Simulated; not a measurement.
# O8Ce2Ta2, PBE: a self-consistent calculation at fixed positions

Program: an electronic-structure code (development build), plane waves with its own PAW datasets. The cell is a known structure type with other elements put in, then strained and with its atoms displaced. It was generated, and needn't be a real material.

## Input

Lengths are in Å, energies in eV and positions fractional. Keys for the starting density, mixing and convergence are left out.

```yaml
crystal:
  lattice:
    - [-3.547557, -0.050337, 5.790017]
    - [3.700751, -3.897351, 0.018017]
    - [3.541553, -0.006699, 5.786173]
  atoms:
    - { symbol: O, position: [0.801829, 0.664056, 0.291688] }
    - { symbol: O, position: [0.2921, 0.836335, 0.800505] }
    - { symbol: O, position: [0.200805, 0.329324, 0.715042] }
    - { symbol: O, position: [0.712971, 0.172038, 0.205571] }
    - { symbol: Ce, position: [0.627687, 0.763572, 0.606037] }
    - { symbol: Ce, position: [0.372724, 0.245752, 0.388811] }
    - { symbol: Ta, position: [0.144822, 0.746876, 0.144555] }
    - { symbol: Ta, position: [0.85632, 0.256199, 0.847298] }
    - { symbol: O, position: [0.003545, 0.719453, 0.554322] }
    - { symbol: O, position: [0.571779, 0.788608, 0.993325] }
    - { symbol: O, position: [0.001685, 0.28295, 0.435152] }
    - { symbol: O, position: [0.434603, 0.212198, 0.007156] }
kpoints:
  mp_grid: { grid: [4, 5, 4], shift: [0.0, 0.5, 0.0] }
magnetization:
  spin_polarized: false
scf:
  occupations: { method: fermi_dirac, width: 0.0428 }
  lower_state_search: "off"
hamiltonian:
  pseudopotentials: { kind: paw }
  xc: pbe
basis:
  ecutwfc: 420
```

## Result

- Free energy: -37572.3210 eV per cell, -3131.0268 eV per atom (its zero depends on the PAW datasets)
- Energy extrapolated to zero smearing: -37572.2376 eV per cell
- Valence electrons: 98
- k-points at the start of the run: 42
- Spin: not polarised

Electrons near each atom are the smooth valence density's integral over a sphere (radii in Å: O 0.95, Ce 1.40, Ta 1.40). The spheres may overlap, only waves up to 11 Å⁻¹ are summed, and the values aren't ionic charges.

| Atom | Electrons |
|---|---|
| O 1 | 5.79 |
| O 2 | 5.80 |
| O 3 | 5.76 |
| O 4 | 5.74 |
| Ce 5 | 9.40 |
| Ce 6 | 9.40 |
| Ta 7 | 11.85 |
| Ta 8 | 11.62 |
| O 9 | 5.74 |
| O 10 | 5.71 |
| O 11 | 5.74 |
| O 12 | 5.70 |

Long-wave Fourier components of the smooth valence density, as its integral over the cell times exp(-iG·r), in electrons:

| h k l | d, Å | Re | Im |
|---|---|---|---|
| 1 0 1 | 5.788 | -5.66 | -0.66 |
| 0 1 1 | 4.865 | 7.41 | 0.64 |
| 1 -1 0 | 4.843 | -7.81 | -0.13 |
| 1 0 0 | 4.735 | 2.31 | 0.02 |
| 0 0 1 | 4.708 | 0.35 | -0.28 |
| 0 1 0 | 3.920 | 0.65 | -0.27 |
| 1 -1 -1 | 3.543 | 0.13 | -0.19 |
| 1 1 1 | 3.261 | 25.5 | -0.38 |
| 1 -1 1 | 3.231 | -25.6 | -0.34 |
| 1 1 2 | 3.138 | 4.13 | 0.41 |
| 2 -1 1 | 3.120 | -4.31 | 0.59 |
| 2 0 1 | 3.104 | -7.58 | -0.34 |
| 1 0 2 | 3.081 | -8.53 | 0.05 |
| 2 -1 0 | 3.023 | -20.9 | -0.34 |

This state isn't known to be the ground state.
